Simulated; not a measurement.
# B2SmTl2, r2SCAN: a self-consistent calculation at fixed positions

Program: an electronic-structure code (development build), plane waves with its own PAW datasets. The cell is a known structure type with other elements put in, then strained and with its atoms displaced. It was generated, and needn't be a real material.

## Input

Lengths are in Å, energies in eV and positions fractional. Keys for the starting density, mixing and convergence are left out.

```yaml
crystal:
  lattice:
    - [0.012886, 4.280037, -0.137107]
    - [4.198346, 0.012886, 0.008879]
    - [2.094232, 2.322244, -5.679781]
  atoms:
    - { symbol: B, position: [0.380925, 0.371235, 0.233201] }
    - { symbol: B, position: [0.610334, 0.615138, 0.760934] }
    - { symbol: Sm, position: [0.991667, 0.970143, 0.006584] }
    - { symbol: Tl, position: [0.720605, 0.25413, 0.511142] }
    - { symbol: Tl, position: [0.249548, 0.757848, 0.494582] }
kpoints:
  mp_grid: { grid: [5, 5, 3], shift: [0.0, 0.0, 0.0] }
magnetization:
  spin_polarized: false
scf:
  occupations: { method: tetrahedron }
hamiltonian:
  pseudopotentials: { kind: paw }
  xc: r2scan
basis:
  ecutwfc: 500
```

## Result

- Free energy: -31479.5368 eV per cell, -6295.9074 eV per atom (its zero depends on the PAW datasets)
- Valence electrons: 48
- k-points at the start of the run: 38
- Spin: not polarised

Electrons near each atom are the smooth valence density's integral over a sphere (radii in Å: B 1.15, Sm 1.40, Tl 1.40). The spheres may overlap, only waves up to 11 Å⁻¹ are summed, and the values aren't ionic charges.

| Atom | Electrons |
|---|---|
| B 1 | 2.31 |
| B 2 | 2.33 |
| Sm 3 | 13.62 |
| Tl 4 | 11.51 |
| Tl 5 | 11.51 |

Long-wave Fourier components of the smooth valence density, as its integral over the cell times exp(-iG·r), in electrons:

| h k l | d, Å | Re | Im |
|---|---|---|---|
| 0 0 1 | 5.607 | -7.81 | -0.15 |
| 1 0 1 | 4.080 | 8.86 | 0.04 |
| 0 1 0 | 3.938 | 7.99 | 1.90 |
| 0 1 1 | 3.926 | 8.43 | 1.37 |
| 1 0 0 | 3.912 | 6.22 | 0.33 |
| 1 1 1 | 3.004 | -2.78 | 1.41 |
| 1 -1 0 | 2.986 | -2.55 | -3.01 |
| 1 0 2 | 2.906 | 10.2 | -0.15 |
| 0 0 2 | 2.804 | 18.5 | -1.22 |
| 0 1 -1 | 2.798 | 8.58 | 1.89 |
| 0 1 2 | 2.786 | 8.23 | 1.03 |
| 1 0 -1 | 2.729 | 10.9 | 0.95 |
| 1 1 2 | 2.695 | 20.2 | 1.49 |
| 1 -1 1 | 2.689 | 19.9 | 0.02 |

This state isn't known to be the ground state.
